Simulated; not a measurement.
# Ni2P2Pr, PBE: a self-consistent calculation at fixed positions

Program: an electronic-structure code (development build), plane waves with its own PAW datasets. The cell matches entry 1538580 of the Crystallography Open Database, at 1.049 times its volume per atom.

## Input

Lengths are in Å, energies in eV and positions fractional. Keys for the starting density, mixing and convergence are left out.

```yaml
crystal:
  lattice:
    - [-2.00759474, 2.00759474, 4.82239293]
    - [2.00759474, -2.00759474, 4.82239293]
    - [2.00759474, 2.00759474, -4.82239293]
  atoms:
    - { symbol: Ni, position: [0.75, 0.25, 0.5] }
    - { symbol: Ni, position: [0.25, 0.75, 0.5] }
    - { symbol: P, position: [0.375, 0.375, 0.0] }
    - { symbol: P, position: [0.625, 0.625, 0.0] }
    - { symbol: Pr, position: [0.0, 0.0, 0.0] }
kpoints:
  mp_grid: { grid: [5, 5, 6], shift: [0.5, 0.5, 0.0] }
magnetization:
  spin_polarized: true
scf:
  occupations: { method: fermi_dirac }
hamiltonian:
  pseudopotentials: { kind: paw }
  xc: pbe
basis:
  ecutwfc: 420
```

## Result

- Free energy: -20130.4118 eV per cell, -4026.0824 eV per atom (its zero depends on the PAW datasets)
- Energy extrapolated to zero smearing: -20130.2946 eV per cell
- Valence electrons: 59
- k-points at the start of the run: 48
- Spin: collinear
- Total spin moment of the cell: about 2.1 μB

Electrons near each atom are the smooth valence density's integral over a sphere (radii in Å: Ni 1.38, P 1.39, Pr 1.40). The spheres may overlap, only waves up to 11 Å⁻¹ are summed, and the values aren't ionic charges. The spin moments are the program's own, from other spheres that don't overlap.

| Atom | Electrons | Spin moment, μB |
|---|---|---|
| Ni 1 | 17.86 | -0.02 |
| Ni 2 | 17.86 | -0.02 |
| P 3 | 4.81 | -0.01 |
| P 4 | 4.81 | -0.01 |
| Pr 5 | 10.50 | 1.99 |

Long-wave Fourier components of the smooth valence density, as its integral over the cell times exp(-iG·r), in electrons:

| h k l | d, Å | Re | Im |
|---|---|---|---|
| 1 1 -1 | 4.822 | -22.9 | 0.00 |
| 0 1 0 | 3.707 | 3.67 | 0.00 |
| 0 1 -1 | 3.707 | 3.66 | 0.00 |
| 1 0 0 | 3.707 | 3.67 | 0.00 |
| 1 0 -1 | 3.707 | 3.66 | 0.00 |
| 0 0 1 | 2.839 | -18.3 | 0.00 |
| 1 -1 0 | 2.839 | -18.3 | 0.00 |
| 1 2 -2 | 2.510 | 5.70 | 0.00 |
| 1 2 -1 | 2.510 | 5.70 | 0.00 |
| 2 1 -2 | 2.510 | 5.70 | 0.00 |
| 2 1 -1 | 2.510 | 5.70 | 0.00 |
| 0 2 -1 | 2.447 | 28.3 | 0.00 |
| 1 1 0 | 2.447 | 28.3 | 0.00 |
| 1 1 -2 | 2.447 | 28.3 | 0.00 |

This state isn't known to be the ground state. An open f shell has many self-consistent states, and a run often ends in a higher one.
